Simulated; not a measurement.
# Ti2Cl2P2, ωPBEh: a self-consistent calculation at fixed positions

Program: an electronic-structure code (development build), plane waves with its own PAW datasets. The cell is a known structure type with other elements put in, at an estimated volume. It was generated, and needn't be a real material.

## Input

Lengths are in Å, energies in eV and positions fractional. Keys for the starting density, mixing and convergence are left out.

```yaml
crystal:
  lattice:
    - [4.10645626, 0.0, 0.0]
    - [0.0, 8.60074558, 0.0]
    - [0.0, 0.0, 3.58717404]
  atoms:
    - { symbol: Ti, position: [0.25, 0.11568, 0.75], spin: 1.0 }
    - { symbol: Ti, position: [0.75, 0.88432, 0.25], spin: 1.0 }
    - { symbol: Cl, position: [0.25, 0.33003, 0.25], spin: 0.0 }
    - { symbol: Cl, position: [0.75, 0.66997, 0.75], spin: 0.0 }
    - { symbol: P, position: [0.25, 0.95168, 0.25], spin: 0.0 }
    - { symbol: P, position: [0.75, 0.04832, 0.75], spin: 0.0 }
kpoints:
  mp_grid: { grid: [3, 1, 3], shift: [0, 0, 0] }
magnetization:
  spin_polarized: true
scf:
  occupations: { method: fermi_dirac }
hamiltonian:
  pseudopotentials: { kind: paw }
  xc: wpbeh
basis:
  ecutwfc: 420
```

## Result

The hybrid ran on the mesh above. Its free energy and density were then corrected to a 5×2×5 mesh, by adding the change that a PBE run showed between the two meshes.

- Free energy: -8678.4843 eV per cell, -1446.4141 eV per atom (its zero depends on the PAW datasets)
- Valence electrons: 48
- k-points at the start of the run: 4
- Spin: collinear, with every site's spin moment under 0.01 μB

Electrons near each atom are the smooth valence density's integral over a sphere (radii in Å: Ti 1.40, Cl 1.28, P 1.39). The spheres may overlap, only waves up to 11 Å⁻¹ are summed, and the values aren't ionic charges.

| Atom | Electrons |
|---|---|
| Ti 1 | 11.62 |
| Ti 2 | 11.62 |
| Cl 3 | 6.19 |
| Cl 4 | 6.19 |
| P 5 | 5.43 |
| P 6 | 5.43 |

Long-wave Fourier components of the smooth valence density, as its integral over the cell times exp(-iG·r), in electrons:

| h k l | d, Å | Re | Im |
|---|---|---|---|
| 0 1 0 | 8.601 | 18.7 | 0.00 |
| 0 2 0 | 4.300 | 2.04 | 0.00 |
| 1 1 0 | 3.706 | -17.2 | 0.00 |
| 1 -1 0 | 3.706 | 17.2 | 0.00 |
| 0 1 1 | 3.311 | 4.51 | 0.00 |
| 0 1 -1 | 3.311 | -4.51 | 0.00 |
| 1 2 0 | 2.970 | -6.50 | 0.00 |
| 1 -2 0 | 2.970 | 6.50 | 0.00 |
| 0 3 0 | 2.867 | 0.81 | 0.00 |
| 0 2 1 | 2.755 | 20.3 | 0.00 |
| 0 2 -1 | 2.755 | -20.3 | 0.00 |
| 1 0 1 | 2.702 | 4.39 | 0.00 |
| 1 0 -1 | 2.702 | -4.39 | 0.00 |
| 1 1 1 | 2.577 | 9.64 | 0.00 |

This state isn't known to be the ground state.
